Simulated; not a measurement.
# CsIn3, a composed functional: a self-consistent calculation at fixed positions

Program: an electronic-structure code (development build), plane waves with its own PAW datasets. The cell is a known structure type with other elements put in, then strained and with its atoms displaced. It was generated, and needn't be a real material.

## Input

Lengths are in Å, energies in eV and positions fractional. Keys for the starting density, mixing and convergence are left out.

```yaml
crystal:
  lattice:
    - [4.733931, 0.0796, 0.016912]
    - [0.0796, 4.638398, 0.161152]
    - [0.016912, 0.161152, 4.7775]
  atoms:
    - { symbol: Cs, position: [0.999372, 0.997579, 0.045153] }
    - { symbol: In, position: [0.002429, 0.465626, 0.518211] }
    - { symbol: In, position: [0.499027, 0.963771, 0.506651] }
    - { symbol: In, position: [0.474118, 0.520045, 0.011593] }
kpoints:
  mp_grid: { grid: [2, 2, 2], shift: [0, 0, 0] }
magnetization:
  spin_polarized: false
scf:
  occupations: { method: fermi_dirac }
hamiltonian:
  pseudopotentials: { kind: paw }
  xc: { preset: r2scan0, exx: 0.081 }
basis:
  ecutwfc: 500
```

## Result

The hybrid ran on the mesh above. Its free energy and density were then corrected to a 4×4×4 mesh, by adding the change that an r2SCAN run showed between the two meshes.

- Free energy: -22519.2086 eV per cell, -5629.8022 eV per atom (its zero depends on the PAW datasets)
- Valence electrons: 48
- k-points at the start of the run: 8
- Spin: not polarised

Electrons near each atom are the smooth valence density's integral over a sphere (radii in Å: Cs 1.40, In 1.40). The spheres may overlap, only waves up to 11 Å⁻¹ are summed, and the values aren't ionic charges.

| Atom | Electrons |
|---|---|
| Cs 1 | 6.87 |
| In 2 | 11.45 |
| In 3 | 11.45 |
| In 4 | 11.46 |

Long-wave Fourier components of the smooth valence density, as its integral over the cell times exp(-iG·r), in electrons:

| h k l | d, Å | Re | Im |
|---|---|---|---|
| 0 0 1 | 4.769 | -4.79 | -0.73 |
| 1 0 0 | 4.732 | -4.48 | -1.85 |
| 0 1 0 | 4.628 | -4.54 | 1.45 |
| 0 1 1 | 3.441 | -4.52 | -0.01 |
| 1 0 1 | 3.368 | -4.70 | -0.97 |
| 1 1 0 | 3.366 | -4.26 | -3.20 |
| 1 0 -1 | 3.350 | -4.53 | -1.35 |
| 1 -1 0 | 3.255 | -4.50 | 5.91 |
| 0 1 -1 | 3.214 | -4.85 | 1.92 |
| 1 1 1 | 2.822 | 23.6 | 1.09 |
| 1 -1 -1 | 2.745 | 22.5 | 1.05 |
| 1 1 -1 | 2.683 | 21.8 | 5.35 |
| 1 -1 1 | 2.634 | 21.2 | -3.14 |
| 0 0 2 | 2.385 | 19.0 | -3.57 |

This state isn't known to be the ground state.
